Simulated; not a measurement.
# Pt6Tb2, PBE: a self-consistent calculation at fixed positions

Program: an electronic-structure code (development build), plane waves with its own PAW datasets. The cell matches entry 1523784 of the Crystallography Open Database, at 1.020 times its volume per atom.

## Input

Lengths are in Å, energies in eV and positions fractional. Keys for the starting density, mixing and convergence are left out.

```yaml
crystal:
  lattice:
    - [4.10881374, 4.10881374, 0.0]
    - [4.10881374, -4.10881374, 0.0]
    - [0.0, 0.0, 4.10881374]
  atoms:
    - { symbol: Pt, position: [0.25, 0.75, 0.5] }
    - { symbol: Pt, position: [0.75, 0.25, 0.5] }
    - { symbol: Pt, position: [0.25, 0.25, 0.5] }
    - { symbol: Pt, position: [0.75, 0.75, 0.5] }
    - { symbol: Pt, position: [0.0, 0.5, 0.0] }
    - { symbol: Pt, position: [0.5, 0.0, 0.0] }
    - { symbol: Tb, position: [0.0, 0.0, 0.0] }
    - { symbol: Tb, position: [0.5, 0.5, 0.0] }
kpoints:
  mp_grid: { grid: [3, 3, 5], shift: [0.0, 0.0, 0.5] }
magnetization:
  spin_polarized: true
scf:
  occupations: { method: fermi_dirac, width: 0.1284 }
hamiltonian:
  pseudopotentials: { kind: paw }
  xc: pbe
basis:
  ecutwfc: 420
```

## Result

- Free energy: -95033.5605 eV per cell, -11879.1951 eV per atom (its zero depends on the PAW datasets)
- Energy extrapolated to zero smearing: -95033.1846 eV per cell
- Valence electrons: 146
- k-points at the start of the run: 9
- Spin: collinear
- Total spin moment of the cell: about 12.6 μB

Electrons near each atom are the smooth valence density's integral over a sphere (radii in Å: Pt 1.40, Tb 1.40). The spheres may overlap, only waves up to 11 Å⁻¹ are summed, and the values aren't ionic charges. The spin moments are the program's own, from other spheres that don't overlap.

| Atom | Electrons | Spin moment, μB |
|---|---|---|
| Pt 1 | 17.00 | 0.06 |
| Pt 2 | 17.00 | 0.06 |
| Pt 3 | 17.00 | 0.06 |
| Pt 4 | 17.00 | 0.06 |
| Pt 5 | 17.00 | 0.07 |
| Pt 6 | 17.00 | 0.07 |
| Tb 7 | 16.97 | 6.03 |
| Tb 8 | 16.97 | 6.03 |

Long-wave Fourier components of the smooth valence density, as its integral over the cell times exp(-iG·r), in electrons:

| h k l | d, Å | Re | Im |
|---|---|---|---|
| 0 0 1 | 4.109 | 1.01 | 0.00 |
| 1 1 0 | 4.109 | 0.96 | 0.00 |
| 1 -1 0 | 4.109 | 0.96 | 0.00 |
| 0 2 0 | 2.905 | 1.31 | 0.00 |
| 1 1 1 | 2.905 | 1.33 | 0.00 |
| 1 1 -1 | 2.905 | 1.33 | 0.00 |
| 1 -1 1 | 2.905 | 1.33 | 0.00 |
| 1 -1 -1 | 2.905 | 1.33 | 0.00 |
| 2 0 0 | 2.905 | 1.31 | 0.00 |
| 0 2 1 | 2.372 | 68.2 | 0.00 |
| 0 2 -1 | 2.372 | 68.2 | 0.00 |
| 2 0 1 | 2.372 | 68.2 | 0.00 |
| 2 0 -1 | 2.372 | 68.2 | 0.00 |
| 0 0 2 | 2.054 | 55.6 | 0.00 |

This state isn't known to be the ground state. An open f shell has many self-consistent states, and a run often ends in a higher one.
